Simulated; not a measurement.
# La2O2I2, r2SCAN: a self-consistent calculation at fixed positions

Program: an electronic-structure code (development build), plane waves with its own PAW datasets. The cell is a known structure type with other elements put in, at an estimated volume, with no exact symmetry. It was generated, and needn't be a real material.

## Input

Lengths are in Å, energies in eV and positions fractional. Keys for the starting density, mixing and convergence are left out.

```yaml
crystal:
  lattice:
    - [3.9702758, 0.00443989, 0.00159712]
    - [0.00443989, 3.98250404, 0.01192183]
    - [0.00367488, 0.02742641, 9.21116243]
  atoms:
    - { symbol: La, position: [0.993235, 0.468078, 0.094287] }
    - { symbol: La, position: [0.484749, 0.014502, 0.87535] }
    - { symbol: O, position: [0.018616, 0.991743, 0.001059] }
    - { symbol: O, position: [0.480923, 0.485551, 0.007007] }
    - { symbol: I, position: [0.950287, 0.499247, 0.672997] }
    - { symbol: I, position: [0.52325, 0.996794, 0.304603] }
kpoints:
  mp_grid: { grid: [5, 5, 2], shift: [0.5, 0.5, 0.5] }
magnetization:
  spin_polarized: false
scf:
  occupations: { method: gaussian, width: 0.0146 }
  lower_state_search: "off"
hamiltonian:
  pseudopotentials: { kind: paw }
  xc: r2scan
basis:
  ecutwfc: 500
```

## Result

- Free energy: -28733.3709 eV per cell, -4788.8951 eV per atom (its zero depends on the PAW datasets)
- Energy extrapolated to zero smearing: -28733.3709 eV per cell
- Valence electrons: 68
- k-points at the start of the run: 25
- Spin: not polarised

Electrons near each atom are the smooth valence density's integral over a sphere (radii in Å: La 1.40, O 0.95, I 1.40). The spheres may overlap, only waves up to 11 Å⁻¹ are summed, and the values aren't ionic charges.

| Atom | Electrons |
|---|---|
| La 1 | 8.73 |
| La 2 | 8.42 |
| O 3 | 5.91 |
| O 4 | 5.91 |
| I 5 | 15.18 |
| I 6 | 15.20 |

Long-wave Fourier components of the smooth valence density, as the integral over the cell of the density times exp(-iG·r), in electrons:

| h k l | d, Å | Re | Im |
|---|---|---|---|
| 0 0 1 | 9.211 | 13.7 | 0.09 |
| 0 0 2 | 4.606 | -4.50 | -2.57 |
| 0 1 0 | 3.982 | 0.07 | -1.76 |
| 1 0 0 | 3.970 | -0.41 | 4.09 |
| 0 1 1 | 3.663 | 0.88 | -16.2 |
| 0 1 -1 | 3.647 | 0.89 | 13.2 |
| 1 0 1 | 3.647 | -1.69 | 10.8 |
| 1 0 -1 | 3.645 | 0.58 | -18.0 |
| 0 0 3 | 3.070 | 24.4 | 2.18 |
| 0 1 2 | 3.021 | -4.16 | 22.4 |
| 1 0 2 | 3.008 | 5.96 | -25.8 |
| 1 0 -2 | 3.006 | 1.69 | 17.8 |
| 0 1 -2 | 3.003 | -2.95 | -23.5 |
| 1 1 0 | 2.815 | -17.0 | -2.04 |

This state isn't known to be the ground state.
